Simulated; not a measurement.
# Pd8Pb4Bi4Co, PBE: a self-consistent calculation at fixed positions

Program: an electronic-structure code (development build), plane waves with its own PAW datasets. The cell is a crystal's, with a point defect. It was generated, and needn't be a real material.

## Input

Lengths are in Å, energies in eV and positions fractional. Keys for the starting density, mixing and convergence are left out.

```yaml
crystal:
  lattice:
    - [3.791805, 4.501991, 0.054166]
    - [3.737895, -4.457588, 0.041307]
    - [-0.140672, -0.015606, -10.611367]
  atoms:
    - { symbol: Pd, position: [0.059191, 0.075877, 0.729368] }
    - { symbol: Pd, position: [0.914458, 0.929726, 0.229183] }
    - { symbol: Pd, position: [0.673863, 0.661797, 0.729926] }
    - { symbol: Pd, position: [0.322501, 0.323033, 0.240375] }
    - { symbol: Pd, position: [0.378044, 0.870366, 0.572184] }
    - { symbol: Pd, position: [0.630304, 0.143092, 0.05814] }
    - { symbol: Pd, position: [0.131594, 0.642574, 0.050416] }
    - { symbol: Pd, position: [0.840196, 0.375826, 0.556359] }
    - { symbol: Pb, position: [0.100806, 0.111183, 0.007137] }
    - { symbol: Pb, position: [0.880939, 0.885567, 0.495584] }
    - { symbol: Pb, position: [0.641416, 0.61095, 0.00486] }
    - { symbol: Pb, position: [0.363885, 0.355191, 0.517018] }
    - { symbol: Bi, position: [0.381598, 0.830547, 0.287574] }
    - { symbol: Bi, position: [0.611196, 0.176113, 0.79028] }
    - { symbol: Bi, position: [0.157126, 0.626473, 0.784682] }
    - { symbol: Bi, position: [0.850937, 0.398857, 0.284708] }
    - { symbol: Co, position: [0.629984, 0.622117, 0.202665] }
kpoints:
  mp_grid: { grid: [3, 3, 2], shift: [0.5, 0.0, 0.0] }
magnetization:
  spin_polarized: false
scf:
  occupations: { method: fermi_dirac }
  lower_state_search: "off"
hamiltonian:
  pseudopotentials: { kind: paw }
  xc: pbe
basis:
  ecutwfc: 420
```

## Result

- Free energy: -158120.0489 eV per cell, -9301.1793 eV per atom (its zero depends on the PAW datasets)
- Energy extrapolated to zero smearing: -158119.9287 eV per cell
- Valence electrons: 277
- k-points at the start of the run: 10
- Spin: not polarised

Electrons near each atom are the smooth valence density's integral over a sphere (radii in Å: Pd 1.40, Pb 1.40, Bi 1.40, Co 1.39). The spheres may overlap, only waves up to 11 Å⁻¹ are summed, and the values aren't ionic charges.

| Atom | Electrons |
|---|---|
| Pd 1 | 17.25 |
| Pd 2 | 17.46 |
| Pd 3 | 17.25 |
| Pd 4 | 17.35 |
| Pd 5 | 17.22 |
| Pd 6 | 17.25 |
| Pd 7 | 17.23 |
| Pd 8 | 17.25 |
| Pb 9 | 12.04 |
| Pb 10 | 12.01 |
| Pb 11 | 12.36 |
| Pb 12 | 11.98 |
| Bi 13 | 12.96 |
| Bi 14 | 12.79 |
| Bi 15 | 12.78 |
| Bi 16 | 13.05 |
| Co 17 | 18.25 |

Long-wave Fourier components of the smooth valence density, as its integral over the cell times exp(-iG·r), in electrons:

| h k l | d, Å | Re | Im |
|---|---|---|---|
| 0 0 1 | 10.609 | 4.85 | -13.9 |
| 1 0 0 | 5.797 | -1.04 | 16.4 |
| 0 1 0 | 5.730 | -4.02 | 9.65 |
| 0 0 2 | 5.304 | -26.0 | -46.5 |
| 1 0 -1 | 5.134 | -1.79 | -5.41 |
| 0 1 -1 | 5.080 | -4.62 | -6.78 |
| 1 0 1 | 5.041 | 2.36 | 9.37 |
| 0 1 1 | 5.004 | -1.98 | 11.4 |
| 1 -1 0 | 4.479 | 14.3 | -7.18 |
| 1 -1 -1 | 4.131 | -0.51 | 13.9 |
| 1 -1 1 | 4.123 | 4.76 | -16.8 |
| 1 0 -2 | 3.956 | -5.15 | -10.4 |
| 0 1 -2 | 3.928 | -3.14 | -9.14 |
| 1 0 2 | 3.872 | 8.52 | -1.62 |

This state isn't known to be the ground state.
